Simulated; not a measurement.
# Na2B2F8, r2SCAN: a self-consistent calculation at fixed positions

Program: an electronic-structure code (development build), plane waves with its own PAW datasets. The cell is strained, with displaced atoms. It was generated, and needn't be a real material.

## Input

Lengths are in Å, energies in eV and positions fractional. Keys for the starting density, mixing and convergence are left out.

```yaml
crystal:
  lattice:
    - [3.322217, 3.028307, -0.050484]
    - [3.374742, -3.085655, 0.081467]
    - [-0.030778, 0.143113, -6.77231]
  atoms:
    - { symbol: Na, position: [0.656563, 0.328758, 0.749316] }
    - { symbol: Na, position: [0.34847, 0.667517, 0.253739] }
    - { symbol: B, position: [0.161484, 0.846542, 0.749781] }
    - { symbol: B, position: [0.83966, 0.170156, 0.246436] }
    - { symbol: F, position: [0.284187, 0.708222, 0.916302] }
    - { symbol: F, position: [0.715056, 0.305205, 0.408179] }
    - { symbol: F, position: [0.700546, 0.286826, 0.089606] }
    - { symbol: F, position: [0.28329, 0.721609, 0.58801] }
    - { symbol: F, position: [0.204212, 0.131204, 0.756111] }
    - { symbol: F, position: [0.805914, 0.850838, 0.252427] }
    - { symbol: F, position: [0.126625, 0.187121, 0.25036] }
    - { symbol: F, position: [0.864662, 0.819449, 0.750537] }
kpoints:
  mp_grid: { grid: [4, 4, 3], shift: [0.0, 0.5, 0.5] }
magnetization:
  spin_polarized: false
scf:
  occupations: { method: fermi_dirac, width: 0.0239 }
  lower_state_search: "off"
hamiltonian:
  pseudopotentials: { kind: paw }
  xc: r2scan
basis:
  ecutwfc: 500
```

## Result

- Free energy: -9782.4938 eV per cell, -815.2078 eV per atom (its zero depends on the PAW datasets)
- Energy extrapolated to zero smearing: -9782.4938 eV per cell
- Valence electrons: 80
- k-points at the start of the run: 24
- Spin: not polarised

Electrons near each atom are the smooth valence density's integral over a sphere (radii in Å: Na 1.40, B 1.15, F 0.96). The spheres may overlap, only waves up to 11 Å⁻¹ are summed, and the values aren't ionic charges.

| Atom | Electrons |
|---|---|
| Na 1 | 8.27 |
| Na 2 | 8.30 |
| B 3 | 7.21 |
| B 4 | 7.00 |
| F 5 | 6.87 |
| F 6 | 6.94 |
| F 7 | 6.91 |
| F 8 | 6.95 |
| F 9 | 6.93 |
| F 10 | 6.83 |
| F 11 | 6.95 |
| F 12 | 6.92 |

Long-wave Fourier components of the smooth valence density, as its integral over the cell times exp(-iG·r), in electrons:

| h k l | d, Å | Re | Im |
|---|---|---|---|
| 0 0 1 | 6.768 | 0.15 | -0.37 |
| 0 1 0 | 4.551 | 1.34 | 0.48 |
| 1 0 0 | 4.476 | -0.10 | 0.09 |
| 0 1 -1 | 3.844 | 4.31 | -2.13 |
| 1 0 1 | 3.778 | 5.27 | -0.35 |
| 0 1 1 | 3.713 | -3.53 | 0.96 |
| 1 0 -1 | 3.690 | -5.86 | -0.28 |
| 0 0 2 | 3.384 | -29.3 | 0.83 |
| 1 1 0 | 3.348 | 28.6 | -0.53 |
| 1 -1 0 | 3.055 | -5.62 | -1.48 |
| 1 1 -1 | 3.011 | 2.19 | 1.19 |
| 1 1 1 | 2.991 | -2.39 | 1.03 |
| 1 -1 1 | 2.830 | 15.6 | -0.23 |
| 0 1 -2 | 2.766 | -7.95 | 1.12 |

This state isn't known to be the ground state.
